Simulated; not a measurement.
# Ca2Ti2N4, PBEsol: a self-consistent calculation at fixed positions

Program: an electronic-structure code (development build), plane waves with its own PAW datasets. The cell matches entry 4002732 of the Crystallography Open Database, at 0.996 times its volume per atom.

## Input

Lengths are in Å, energies in eV and positions fractional. Keys for the starting density, mixing and convergence are left out.

```yaml
crystal:
  lattice:
    - [3.93108349, 0.0, 0.0]
    - [0.0, 3.60812848, 0.0]
    - [0.0, 0.0, 7.5317223]
  atoms:
    - { symbol: Ca, position: [0.25, 0.75, 0.849] }
    - { symbol: Ca, position: [0.75, 0.25, 0.151] }
    - { symbol: Ti, position: [0.25, 0.75, 0.414], spin: 1, spin_axis: [0.18348, 0.78812, 0.58753] }
    - { symbol: Ti, position: [0.75, 0.25, 0.586], spin: 1, spin_axis: [-0.4137, -0.49784, -0.76224] }
    - { symbol: "N", position: [0.25, 0.25, 0.5255] }
    - { symbol: "N", position: [0.75, 0.75, 0.4745] }
    - { symbol: "N", position: [0.25, 0.75, 0.1632] }
    - { symbol: "N", position: [0.75, 0.25, 0.8368] }
kpoints:
  mp_grid: { grid: [5, 5, 3], shift: [0.0, 0.5, 0.0] }
magnetization:
  noncollinear: true
  spin_orbit: false
scf:
  occupations: { method: fermi_dirac, width: 0.0397 }
hamiltonian:
  pseudopotentials: { kind: paw }
  xc: pbesol
basis:
  ecutwfc: 420
```

## Result

- Free energy: -10061.2551 eV per cell, -1257.6569 eV per atom (its zero depends on the PAW datasets)
- Energy extrapolated to zero smearing: -10061.2551 eV per cell
- Valence electrons: 64
- k-points at the start of the run: 18
- Spin: spinor wavefunctions, with every site's spin moment under 0.01 μB

Electrons near each atom are the smooth valence density's integral over a sphere (radii in Å: Ca 1.40, Ti 1.40, N 1.02). The spheres may overlap, only waves up to 11 Å⁻¹ are summed, and the values aren't ionic charges.

| Atom | Electrons |
|---|---|
| Ca 1 | 8.52 |
| Ca 2 | 8.52 |
| Ti 3 | 12.04 |
| Ti 4 | 12.04 |
| N 5 | 5.02 |
| N 6 | 5.02 |
| N 7 | 4.79 |
| N 8 | 4.79 |

Long-wave Fourier components of the smooth valence density, as its integral over the cell times exp(-iG·r), in electrons:

| h k l | d, Å | Re | Im |
|---|---|---|---|
| 0 0 1 | 7.532 | -12.7 | 0.00 |
| 0 0 2 | 3.766 | 7.53 | 0.00 |
| 1 0 1 | 3.485 | -3.56 | 0.00 |
| 1 0 -1 | 3.485 | 3.56 | 0.00 |
| 0 1 1 | 3.254 | 5.78 | 0.00 |
| 0 1 -1 | 3.254 | -5.78 | 0.00 |
| 1 0 2 | 2.719 | 13.9 | 0.00 |
| 1 0 -2 | 2.719 | -13.9 | 0.00 |
| 1 1 0 | 2.658 | 23.2 | 0.00 |
| 1 -1 0 | 2.658 | -23.2 | 0.00 |
| 0 1 2 | 2.605 | -17.4 | 0.00 |
| 0 1 -2 | 2.605 | 17.4 | 0.00 |
| 0 0 3 | 2.511 | -19.7 | 0.00 |
| 1 1 1 | 2.507 | 3.69 | 0.00 |

This state isn't known to be the ground state.
